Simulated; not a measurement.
# Ga2Pr, PBE +U with spin-orbit coupling: a self-consistent calculation at fixed positions

Program: an electronic-structure code (development build), plane waves with its own PAW datasets. The cell is strained, with displaced atoms. It was generated, and needn't be a real material.

## Input

Lengths are in Å, energies in eV and positions fractional. Keys for the starting density, mixing and convergence are left out.

```yaml
crystal:
  lattice:
    - [2.170739, 3.784402, 0.000767]
    - [-2.178452, 3.788855, 0.004477]
    - [-0.003711, 0.003028, 4.342973]
  atoms:
    - { symbol: Ga, position: [0.350272, 0.309849, 0.471488] }
    - { symbol: Ga, position: [0.68537, 0.643693, 0.509324] }
    - { symbol: Pr, position: [0.988251, 0.052307, 0.968342] }
kpoints:
  mp_grid: { grid: [5, 5, 4], shift: [0.5, 0.0, 0.0] }
magnetization:
  noncollinear: true
  spin_orbit: true
scf:
  occupations: { method: fermi_dirac }
hamiltonian:
  pseudopotentials: { kind: paw_fr }
  xc: pbe
  hubbard:
    projectors: all-electron-ortho-atomic
    sites: [{ species: Pr, l: f, u: 5.97, j: 0.68 }]
basis:
  ecutwfc: 420
```

## Result

- Free energy: -14507.4290 eV per cell, -4835.8097 eV per atom (its zero depends on the PAW datasets)
- Energy extrapolated to zero smearing: -14507.4000 eV per cell
- Valence electrons: 39
- k-points at the start of the run: 51
- Spin: spinor wavefunctions, with every site's spin moment under 0.01 μB

Electrons near each atom are the smooth valence density's integral over a sphere (radii in Å: Ga 1.40, Pr 1.40). The spheres may overlap, only waves up to 11 Å⁻¹ are summed, and the values aren't ionic charges.

| Atom | Electrons |
|---|---|
| Ga 1 | 12.16 |
| Ga 2 | 12.17 |
| Pr 3 | 10.32 |

Eigenvalues of the Hubbard occupation matrices (spin and orbital together):

- Pr 3 4f: 0.00 0.00 0.01 0.01 0.01 0.01 0.01 0.01 0.01 0.01 0.01 0.01 0.99 0.99

Long-wave Fourier components of the smooth valence density, as its integral over the cell times exp(-iG·r), in electrons:

| h k l | d, Å | Re | Im |
|---|---|---|---|
| 0 0 1 | 4.343 | -13.1 | 0.38 |
| 1 1 0 | 3.787 | -3.27 | -2.20 |
| 0 1 0 | 3.775 | -3.19 | -3.85 |
| 1 0 0 | 3.768 | -2.79 | 1.67 |
| 1 1 1 | 2.856 | 15.8 | 0.73 |
| 1 1 -1 | 2.852 | 11.6 | -2.41 |
| 0 1 1 | 2.852 | 11.8 | 0.76 |
| 1 0 -1 | 2.847 | 15.4 | -2.44 |
| 0 1 -1 | 2.846 | 14.9 | -1.63 |
| 1 0 1 | 2.845 | 11.7 | 1.01 |
| 1 2 0 | 2.185 | 17.0 | 0.95 |
| 2 1 0 | 2.181 | 17.7 | -1.70 |
| 1 -1 0 | 2.175 | 17.0 | -2.55 |
| 0 0 2 | 2.171 | 16.9 | 2.88 |

A later search on this cell and these settings reached a state 610 meV per atom lower, so the state above isn't the ground state. An open f shell has many self-consistent states, and a run often ends in a higher one.
